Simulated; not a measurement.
# Pb4P12, a composed functional: a self-consistent calculation at fixed positions

Program: an electronic-structure code (development build), plane waves with its own PAW datasets. The cell is a known structure type with other elements put in, at an estimated volume. It was generated, and needn't be a real material.

## Input

Lengths are in Å, energies in eV and positions fractional. Keys for the starting density, mixing and convergence are left out.

```yaml
crystal:
  lattice:
    - [7.276867, 0.0, 0.0]
    - [0.0, 7.780261, 0.0]
    - [0.0, 0.0, 5.369315]
  atoms:
    - { symbol: Pb, position: [0.3547, 0.25, 0.0349] }
    - { symbol: Pb, position: [0.1453, 0.75, 0.5349] }
    - { symbol: Pb, position: [0.8547, 0.25, 0.4651] }
    - { symbol: Pb, position: [0.6453, 0.75, 0.9651] }
    - { symbol: P, position: [0.1652, 0.0577, 0.3528] }
    - { symbol: P, position: [0.3348, 0.9423, 0.8528] }
    - { symbol: P, position: [0.6652, 0.4423, 0.1472] }
    - { symbol: P, position: [0.8348, 0.5577, 0.6472] }
    - { symbol: P, position: [0.8348, 0.9423, 0.6472] }
    - { symbol: P, position: [0.6652, 0.0577, 0.1472] }
    - { symbol: P, position: [0.3348, 0.5577, 0.8528] }
    - { symbol: P, position: [0.1652, 0.4423, 0.3528] }
    - { symbol: P, position: [0.5361, 0.25, 0.6271] }
    - { symbol: P, position: [0.9639, 0.75, 0.1271] }
    - { symbol: P, position: [0.0361, 0.25, 0.8729] }
    - { symbol: P, position: [0.4639, 0.75, 0.3729] }
kpoints:
  mp_grid: { grid: [3, 3, 4], shift: [0.5, 0.0, 0.5] }
magnetization:
  spin_polarized: false
scf:
  occupations: { method: fermi_dirac }
  lower_state_search: "off"
hamiltonian:
  pseudopotentials: { kind: paw }
  xc: { exchange: { rpw86: 0.66, slater: 0.34 }, correlation: pbe }
basis:
  ecutwfc: 420
```

## Result

- Free energy: -56267.8576 eV per cell, -3516.7411 eV per atom (its zero depends on the PAW datasets)
- Energy extrapolated to zero smearing: -56267.6814 eV per cell
- Valence electrons: 116
- k-points at the start of the run: 8
- Spin: not polarised

Electrons near each atom are the smooth valence density's integral over a sphere (radii in Å: Pb 1.40, P 1.39). The spheres may overlap, only waves up to 11 Å⁻¹ are summed, and the values aren't ionic charges.

| Atom | Electrons |
|---|---|
| Pb 1 | 12.40 |
| Pb 2 | 12.40 |
| Pb 3 | 12.40 |
| Pb 4 | 12.40 |
| P 5 | 4.26 |
| P 6 | 4.26 |
| P 7 | 4.26 |
| P 8 | 4.26 |
| P 9 | 4.26 |
| P 10 | 4.26 |
| P 11 | 4.26 |
| P 12 | 4.26 |
| P 13 | 4.30 |
| P 14 | 4.30 |
| P 15 | 4.30 |
| P 16 | 4.30 |

Long-wave Fourier components of the smooth valence density, as its integral over the cell times exp(-iG·r), in electrons:

| h k l | d, Å | Re | Im |
|---|---|---|---|
| 0 1 1 | 4.419 | -6.90 | 0.00 |
| 0 1 -1 | 4.419 | 6.90 | 0.00 |
| 1 0 1 | 4.321 | -22.8 | 0.00 |
| 1 0 -1 | 4.321 | -22.8 | 0.00 |
| 0 2 0 | 3.890 | -31.9 | 0.00 |
| 1 1 1 | 3.777 | -26.0 | 0.00 |
| 1 1 -1 | 3.777 | -26.0 | 0.00 |
| 1 -1 1 | 3.777 | 26.0 | 0.00 |
| 1 -1 -1 | 3.777 | 26.0 | 0.00 |
| 2 0 0 | 3.638 | -9.46 | 0.00 |
| 2 1 0 | 3.296 | 22.8 | 0.00 |
| 2 -1 0 | 3.296 | -22.8 | 0.00 |
| 2 0 1 | 3.012 | -1.09 | 0.00 |
| 2 0 -1 | 3.012 | 1.09 | 0.00 |

This state isn't known to be the ground state.
